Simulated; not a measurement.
# BLaRh3, a composed functional: a self-consistent calculation at fixed positions

Program: an electronic-structure code (development build), plane waves with its own PAW datasets. The cell is a known structure type with other elements put in, at an estimated volume. It was generated, and needn't be a real material.

## Input

Lengths are in Å, energies in eV and positions fractional. Keys for the starting density, mixing and convergence are left out.

```yaml
crystal:
  lattice:
    - [4.27586762, 0.0, 0.0]
    - [0.0, 4.27586762, 0.0]
    - [0.0, 0.0, 4.27586762]
  atoms:
    - { symbol: B, position: [0.5, 0.5, 0.5] }
    - { symbol: La, position: [0.0, 0.0, 0.0] }
    - { symbol: Rh, position: [0.0, 0.5, 0.5] }
    - { symbol: Rh, position: [0.5, 0.0, 0.5] }
    - { symbol: Rh, position: [0.5, 0.5, 0.0] }
kpoints:
  mp_grid: { grid: [4, 4, 4], shift: [0.5, 0.5, 0.5] }
magnetization:
  spin_polarized: false
scf:
  occupations: { method: gaussian, width: 0.0395 }
  lower_state_search: "off"
hamiltonian:
  pseudopotentials: { kind: paw }
  xc: { exchange: rpw86, correlation: vwn5 }
basis:
  ecutwfc: 420
```

## Result

- Free energy: -26030.4840 eV per cell, -5206.0968 eV per atom (its zero depends on the PAW datasets)
- Energy extrapolated to zero smearing: -26030.4802 eV per cell
- Valence electrons: 65
- k-points at the start of the run: 4
- Spin: not polarised

Electrons near each atom are the smooth valence density's integral over a sphere (radii in Å: B 1.15, La 1.40, Rh 1.40). The spheres may overlap, only waves up to 11 Å⁻¹ are summed, and the values aren't ionic charges.

| Atom | Electrons |
|---|---|
| B 1 | 3.26 |
| La 2 | 8.41 |
| Rh 3 | 16.46 |
| Rh 4 | 16.46 |
| Rh 5 | 16.46 |

Long-wave Fourier components of the smooth valence density, as its integral over the cell times exp(-iG·r), in electrons:

| h k l | d, Å | Re | Im |
|---|---|---|---|
| 0 0 1 | 4.276 | -9.01 | 0.00 |
| 0 1 0 | 4.276 | -9.01 | 0.00 |
| 1 0 0 | 4.276 | -9.01 | 0.00 |
| 0 1 1 | 3.023 | -5.37 | 0.00 |
| 0 1 -1 | 3.023 | -5.37 | 0.00 |
| 1 0 1 | 3.023 | -5.37 | 0.00 |
| 1 0 -1 | 3.023 | -5.37 | 0.00 |
| 1 1 0 | 3.023 | -5.37 | 0.00 |
| 1 -1 0 | 3.023 | -5.37 | 0.00 |
| 1 1 1 | 2.469 | 28.4 | 0.00 |
| 1 1 -1 | 2.469 | 28.4 | 0.00 |
| 1 -1 1 | 2.469 | 28.4 | 0.00 |
| 1 -1 -1 | 2.469 | 28.4 | 0.00 |
| 0 0 2 | 2.138 | 24.6 | 0.00 |

This state isn't known to be the ground state.
